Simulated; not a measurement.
# Co8C4, PBE: a self-consistent calculation at fixed positions

Program: an electronic-structure code (development build), plane waves with its own PAW datasets. The cell is strained, with displaced atoms. It was generated, and needn't be a real material.

## Input

Lengths are in Å, energies in eV and positions fractional. Keys for the starting density, mixing and convergence are left out.

```yaml
crystal:
  lattice:
    - [5.734935, 0.001602, -0.001236]
    - [0.001229, 4.398366, -0.00648]
    - [-0.000932, -0.006369, 4.32899]
  atoms:
    - { symbol: Co, position: [0.037776, 0.358421, 0.206048] }
    - { symbol: Co, position: [0.457037, 0.349389, 0.273524] }
    - { symbol: Co, position: [0.276628, 0.161933, 0.741763] }
    - { symbol: Co, position: [0.752726, 0.198317, 0.744131] }
    - { symbol: Co, position: [8.8e-05, 0.629415, 0.734896] }
    - { symbol: Co, position: [0.526292, 0.655695, 0.794883] }
    - { symbol: Co, position: [0.287579, 0.833562, 0.185611] }
    - { symbol: Co, position: [0.770065, 0.806302, 0.229508] }
    - { symbol: C, position: [0.002225, 0.997323, 0.01672] }
    - { symbol: C, position: [0.501528, 0.980786, 0.973277] }
    - { symbol: C, position: [0.23662, 0.47918, 0.478176] }
    - { symbol: C, position: [0.764397, 0.43922, 0.494817] }
kpoints:
  mp_grid: { grid: [3, 4, 4], shift: [0.5, 0.5, 0.5] }
magnetization:
  spin_polarized: false
scf:
  occupations: { method: fermi_dirac }
  lower_state_search: "off"
hamiltonian:
  pseudopotentials: { kind: paw }
  xc: pbe
basis:
  ecutwfc: 420
```

## Result

- Free energy: -42006.9599 eV per cell, -3500.5800 eV per atom (its zero depends on the PAW datasets)
- Energy extrapolated to zero smearing: -42006.7367 eV per cell
- Valence electrons: 152
- k-points at the start of the run: 24
- Spin: not polarised

Electrons near each atom are the smooth valence density's integral over a sphere (radii in Å: Co 1.39, C 1.06). The spheres may overlap, only waves up to 11 Å⁻¹ are summed, and the values aren't ionic charges.

| Atom | Electrons |
|---|---|
| Co 1 | 18.00 |
| Co 2 | 17.87 |
| Co 3 | 17.67 |
| Co 4 | 18.03 |
| Co 5 | 17.57 |
| Co 6 | 17.77 |
| Co 7 | 17.95 |
| Co 8 | 17.36 |
| C 9 | 4.14 |
| C 10 | 4.73 |
| C 11 | 4.65 |
| C 12 | 4.60 |

Long-wave Fourier components of the smooth valence density, as its integral over the cell times exp(-iG·r), in electrons:

| h k l | d, Å | Re | Im |
|---|---|---|---|
| 1 0 0 | 5.735 | -3.07 | -4.75 |
| 0 1 0 | 4.398 | -11.0 | -1.53 |
| 0 0 1 | 4.329 | 10.8 | 1.02 |
| 1 1 0 | 3.491 | -11.4 | -2.37 |
| 1 -1 0 | 3.489 | 1.28 | -0.86 |
| 1 0 -1 | 3.456 | 7.13 | -2.34 |
| 1 0 1 | 3.454 | -8.88 | -3.69 |
| 0 1 -1 | 3.090 | 3.87 | 8.88 |
| 0 1 1 | 3.081 | 15.2 | 9.99 |
| 2 0 0 | 2.868 | -1.31 | 9.85 |
| 1 1 -1 | 2.721 | -3.97 | -14.2 |
| 1 -1 1 | 2.719 | 5.03 | -1.97 |
| 1 1 1 | 2.714 | 5.95 | -6.32 |
| 1 -1 -1 | 2.714 | -8.77 | 15.1 |

This state isn't known to be the ground state.
